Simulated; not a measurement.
# VSe4SnCu2, a composed functional: a self-consistent calculation at fixed positions

Program: an electronic-structure code (development build), plane waves with its own PAW datasets. The cell is a known structure type with other elements put in, at an estimated volume. It was generated, and needn't be a real material.

## Input

Lengths are in Å, energies in eV and positions fractional. Keys for the starting density, mixing and convergence are left out.

```yaml
crystal:
  lattice:
    - [0.0, 5.73005566, 0.0]
    - [5.73005566, 0.0, 0.0]
    - [2.86502732, 2.86502732, -5.71964237]
  atoms:
    - { symbol: V, position: [0.0, 0.0, 0.0] }
    - { symbol: Se, position: [0.3702, 0.3702, 0.7384] }
    - { symbol: Se, position: [0.6298, 0.1086, 0.2616] }
    - { symbol: Se, position: [0.8914, 0.8914, 0.7384] }
    - { symbol: Se, position: [0.1086, 0.6298, 0.2616] }
    - { symbol: Sn, position: [0.5, 0.5, 0.0] }
    - { symbol: Cu, position: [0.75, 0.25, 0.5] }
    - { symbol: Cu, position: [0.25, 0.75, 0.5] }
kpoints:
  mp_grid: { grid: [4, 4, 3], shift: [0.5, 0.5, 0.0] }
magnetization:
  spin_polarized: false
scf:
  occupations: { method: fermi_dirac }
  lower_state_search: "off"
hamiltonian:
  pseudopotentials: { kind: paw }
  xc:
    exchange: { pbe: { weight: 1.0, kappa: 1.189, mu: 0.2372 } }
    correlation: pbesol
basis:
  ecutwfc: 420
```

## Result

- Free energy: -44221.4603 eV per cell, -5527.6825 eV per atom (its zero depends on the PAW datasets)
- Energy extrapolated to zero smearing: -44221.3635 eV per cell
- Valence electrons: 129
- k-points at the start of the run: 16
- Spin: not polarised

Electrons near each atom are the smooth valence density's integral over a sphere (radii in Å: V 1.40, Se 1.40, Sn 1.40, Cu 1.40). The spheres may overlap, only waves up to 11 Å⁻¹ are summed, and the values aren't ionic charges.

| Atom | Electrons |
|---|---|
| V 1 | 12.14 |
| Se 2 | 15.17 |
| Se 3 | 15.17 |
| Se 4 | 15.17 |
| Se 5 | 15.17 |
| Sn 6 | 12.35 |
| Cu 7 | 18.52 |
| Cu 8 | 18.52 |

Long-wave Fourier components of the smooth valence density, as its integral over the cell times exp(-iG·r), in electrons:

| h k l | d, Å | Re | Im |
|---|---|---|---|
| 0 0 1 | 5.720 | -16.2 | 0.00 |
| 0 1 1 | 5.123 | 2.21 | 0.00 |
| 1 0 1 | 5.123 | 2.21 | 0.00 |
| 0 1 0 | 5.123 | 2.21 | 0.00 |
| 1 0 0 | 5.123 | 2.21 | 0.00 |
| 1 -1 0 | 4.052 | -12.4 | 0.00 |
| 1 1 1 | 4.052 | -12.4 | 0.00 |
| 1 1 2 | 3.306 | 48.0 | -46.0 |
| 1 -1 1 | 3.306 | 48.0 | 46.0 |
| 1 -1 -1 | 3.306 | 48.0 | -46.0 |
| 1 1 0 | 3.306 | 48.0 | 46.0 |
| 0 1 2 | 3.175 | -2.22 | 0.00 |
| 0 1 -1 | 3.175 | -2.22 | 0.00 |
| 1 0 2 | 3.175 | -2.22 | 0.00 |

This state isn't known to be the ground state.
